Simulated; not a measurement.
# Br6Ir2, a composed functional: a self-consistent calculation at fixed positions

Program: an electronic-structure code (development build), plane waves with its own PAW datasets. The cell is a crystal's, with a point defect. It was generated, and needn't be a real material.

## Input

Lengths are in Å, energies in eV and positions fractional. Keys for the starting density, mixing and convergence are left out.

```yaml
crystal:
  lattice:
    - [6.110477, -0.000633, -0.002912]
    - [3.05579, -5.326344, -0.003436]
    - [1.974316, -0.00237, -5.829275]
  atoms:
    - { symbol: Br, position: [0.421765, 0.65438, 0.221463] }
    - { symbol: Br, position: [0.930916, 0.632959, 0.780829] }
    - { symbol: Br, position: [0.576972, 0.335195, 0.769646] }
    - { symbol: Ir, position: [0.053837, 0.328289, 0.243323] }
    - { symbol: Br, position: [0.160286, 0.652614, 0.010734] }
    - { symbol: Ir, position: [0.846864, 0.322458, 0.998769] }
    - { symbol: Br, position: [0.244739, 0.019581, 0.747085] }
    - { symbol: Br, position: [0.749335, 0.006795, 0.25454] }
kpoints:
  mp_grid: { grid: [4, 4, 3], shift: [0.0, 0.5, 0.5] }
magnetization:
  spin_polarized: false
scf:
  occupations: { method: fermi_dirac }
  lower_state_search: "off"
hamiltonian:
  pseudopotentials: { kind: paw }
  xc:
    exchange: { pbe: { weight: 1.0, kappa: 0.595, mu: 0.2389 } }
    correlation: { pbe: { weight: 1.0, beta: 0.0757 } }
basis:
  ecutwfc: 420
```

## Result

- Free energy: -40609.1493 eV per cell, -5076.1437 eV per atom (its zero depends on the PAW datasets)
- Energy extrapolated to zero smearing: -40609.0806 eV per cell
- Valence electrons: 76
- k-points at the start of the run: 24
- Spin: not polarised

Electrons near each atom are the smooth valence density's integral over a sphere (radii in Å: Br 1.40, Ir 1.40). The spheres may overlap, only waves up to 11 Å⁻¹ are summed, and the values aren't ionic charges.

| Atom | Electrons |
|---|---|
| Br 1 | 6.20 |
| Br 2 | 6.32 |
| Br 3 | 6.19 |
| Ir 4 | 15.91 |
| Br 5 | 6.46 |
| Ir 6 | 16.46 |
| Br 7 | 6.17 |
| Br 8 | 6.13 |

Long-wave Fourier components of the smooth valence density, as the integral over the cell of the density times exp(-iG·r), in electrons:

| h k l | d, Å | Re | Im |
|---|---|---|---|
| 0 0 1 | 5.828 | 22.9 | -9.37 |
| 0 1 0 | 5.326 | -14.5 | -18.2 |
| 1 0 0 | 5.085 | 19.3 | 4.70 |
| 1 1 0 | 5.085 | 2.15 | -14.6 |
| 1 1 1 | 4.516 | 2.45 | -2.72 |
| 1 0 1 | 4.513 | 8.47 | -1.40 |
| 0 1 1 | 3.933 | -15.4 | -4.02 |
| 0 1 -1 | 3.930 | -2.92 | -11.0 |
| 1 0 -1 | 3.388 | 9.74 | 13.6 |
| 1 1 -1 | 3.387 | 11.3 | -11.4 |
| 1 -1 0 | 3.026 | -14.3 | 8.69 |
| 1 2 0 | 3.026 | -14.8 | 6.06 |
| 2 1 1 | 3.004 | 7.13 | 5.52 |
| 0 0 2 | 2.914 | -10.3 | -0.45 |

This state isn't known to be the ground state.
